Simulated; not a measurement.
# Hg4Ce2, PBE +U: a self-consistent calculation at fixed positions

Program: an electronic-structure code (development build), plane waves with its own PAW datasets. The cell is a known structure type with other elements put in, at an estimated volume. It was generated, and needn't be a real material.

## Input

Lengths are in Å, energies in eV and positions fractional. Keys for the starting density, mixing and convergence are left out.

```yaml
crystal:
  lattice:
    - [2.50479802, 4.33843885, 0.0]
    - [-2.50479802, 4.33843885, 3.59579445]
    - [5.00959603, 0.0, 3.59579445]
  atoms:
    - { symbol: Hg, position: [0.27, 0.3967, 0.0633] }
    - { symbol: Hg, position: [0.77, 0.8967, 0.5633] }
    - { symbol: Hg, position: [0.23, 0.1033, 0.4367] }
    - { symbol: Hg, position: [0.73, 0.6033, 0.9367] }
    - { symbol: Ce, position: [0.0, 0.0, 0.0] }
    - { symbol: Ce, position: [0.5, 0.5, 0.5] }
kpoints:
  mp_grid: { grid: [5, 3, 3], shift: [0.5, 0.0, 0.0] }
magnetization:
  spin_polarized: false
scf:
  occupations: { method: fermi_dirac }
hamiltonian:
  pseudopotentials: { kind: paw }
  xc: pbe
  hubbard:
    projectors: all-electron-ortho-atomic
    sites: [{ species: Ce, l: f, u_eff: 7.1 }]
basis:
  ecutwfc: 420
```

## Result

- Free energy: -68402.1955 eV per cell, -11400.3659 eV per atom (its zero depends on the PAW datasets)
- Energy extrapolated to zero smearing: -68402.0151 eV per cell
- Valence electrons: 104
- k-points at the start of the run: 23
- Spin: not polarised

Electrons near each atom are the smooth valence density's integral over a sphere (radii in Å: Hg 1.40, Ce 1.40). The spheres may overlap, only waves up to 11 Å⁻¹ are summed, and the values aren't ionic charges.

| Atom | Electrons |
|---|---|
| Hg 1 | 18.66 |
| Hg 2 | 18.66 |
| Hg 3 | 18.66 |
| Hg 4 | 18.66 |
| Ce 5 | 9.26 |
| Ce 6 | 9.26 |

Eigenvalues of the Hubbard occupation matrices (for one spin):

- Ce 5 4f: 0.00 0.00 0.00 0.00 0.01 0.01 0.51
- Ce 6 4f: 0.00 0.00 0.00 0.00 0.01 0.01 0.51

Long-wave Fourier components of the smooth valence density, as its integral over the cell times exp(-iG·r), in electrons:

| h k l | d, Å | Re | Im |
|---|---|---|---|
| 1 0 1 | 4.338 | -17.0 | 0.00 |
| 1 1 0 | 4.338 | -17.0 | 0.00 |
| 0 1 -1 | 4.338 | -17.1 | 0.00 |
| 0 1 1 | 3.596 | -43.5 | 0.00 |
| 1 2 1 | 2.768 | 40.3 | 0.00 |
| 1 -1 0 | 2.768 | 40.3 | 0.00 |
| 1 0 -1 | 2.768 | 20.2 | 0.00 |
| 1 1 2 | 2.768 | 20.2 | 0.00 |
| 0 2 0 | 2.768 | 20.2 | 0.00 |
| 0 0 2 | 2.768 | 40.3 | 0.00 |
| 2 1 1 | 2.505 | 48.1 | 0.00 |
| 1 -1 2 | 2.505 | 48.1 | 0.00 |
| 1 2 -1 | 2.505 | 48.1 | 0.00 |
| 2 0 2 | 2.169 | -13.1 | 0.00 |

This state isn't known to be the ground state.
